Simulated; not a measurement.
# Cd2Ge2Li4S8, PBE: a self-consistent calculation at fixed positions

Program: an electronic-structure code (development build), plane waves with its own PAW datasets. The cell matches entry 4302973 of the Crystallography Open Database, at 0.996 times its volume per atom.

## Input

Lengths are in Å, energies in eV and positions fractional. Keys for the starting density, mixing and convergence are left out.

```yaml
crystal:
  lattice:
    - [7.727308, 0.0, 0.0]
    - [0.0, 6.840865, 0.0]
    - [0.0, 0.0, 6.360493]
  atoms:
    - { symbol: Cd, position: [0.0, 0.85255, 0.37172] }
    - { symbol: Cd, position: [0.5, 0.14745, 0.87172] }
    - { symbol: Ge, position: [0.5, 0.82613, 0.37507] }
    - { symbol: Ge, position: [0.0, 0.17387, 0.87507] }
    - { symbol: Li, position: [0.7546, 0.6689, 0.877] }
    - { symbol: Li, position: [0.7454, 0.3311, 0.377] }
    - { symbol: Li, position: [0.2454, 0.6689, 0.877] }
    - { symbol: Li, position: [0.2546, 0.3311, 0.377] }
    - { symbol: S, position: [0.0, 0.86589, 0.77174] }
    - { symbol: S, position: [0.5, 0.13411, 0.27174] }
    - { symbol: S, position: [0.72929, 0.66872, 0.25376] }
    - { symbol: S, position: [0.77071, 0.33128, 0.75376] }
    - { symbol: S, position: [0.27071, 0.66872, 0.25376] }
    - { symbol: S, position: [0.22929, 0.33128, 0.75376] }
    - { symbol: S, position: [0.5, 0.80719, 0.72108] }
    - { symbol: S, position: [0.0, 0.19281, 0.22108] }
kpoints:
  mp_grid: { grid: [3, 3, 3], shift: [0.0, 0.5, 0.5] }
magnetization:
  spin_polarized: false
scf:
  occupations: { method: fermi_dirac }
  lower_state_search: "off"
hamiltonian:
  pseudopotentials: { kind: paw }
  xc: pbe
basis:
  ecutwfc: 420
```

## Result

- Free energy: -33147.9218 eV per cell, -2071.7451 eV per atom (its zero depends on the PAW datasets)
- Energy extrapolated to zero smearing: -33147.9218 eV per cell
- Valence electrons: 128
- k-points at the start of the run: 8
- Spin: not polarised

Electrons near each atom are the smooth valence density's integral over a sphere (radii in Å: Cd 1.40, Ge 1.40, Li 1.40, S 1.32). The spheres may overlap, only waves up to 11 Å⁻¹ are summed, and the values aren't ionic charges.

| Atom | Electrons |
|---|---|
| Cd 1 | 18.73 |
| Cd 2 | 18.73 |
| Ge 3 | 13.42 |
| Ge 4 | 13.42 |
| Li 5 | 2.89 |
| Li 6 | 2.89 |
| Li 7 | 2.89 |
| Li 8 | 2.89 |
| S 9 | 5.42 |
| S 10 | 5.42 |
| S 11 | 5.41 |
| S 12 | 5.41 |
| S 13 | 5.41 |
| S 14 | 5.41 |
| S 15 | 5.44 |
| S 16 | 5.44 |

Long-wave Fourier components of the smooth valence density, as its integral over the cell times exp(-iG·r), in electrons:

| h k l | d, Å | Re | Im |
|---|---|---|---|
| 0 1 0 | 6.841 | 29.0 | 0.00 |
| 1 1 0 | 5.122 | 0.00 | 2.60 |
| 1 -1 0 | 5.122 | 0.00 | -2.60 |
| 1 0 1 | 4.911 | -3.67 | -5.17 |
| 1 0 -1 | 4.911 | -3.67 | 5.17 |
| 0 1 1 | 4.658 | 28.7 | -28.1 |
| 0 1 -1 | 4.658 | -28.7 | -28.1 |
| 1 1 1 | 3.989 | -4.77 | -5.14 |
| 1 1 -1 | 3.989 | -4.77 | 5.14 |
| 1 -1 1 | 3.989 | -4.77 | -5.14 |
| 1 -1 -1 | 3.989 | -4.77 | 5.14 |
| 2 0 0 | 3.864 | 44.1 | 0.00 |
| 0 2 0 | 3.420 | -36.5 | 0.00 |
| 2 1 0 | 3.364 | 42.9 | 0.00 |

This state isn't known to be the ground state.
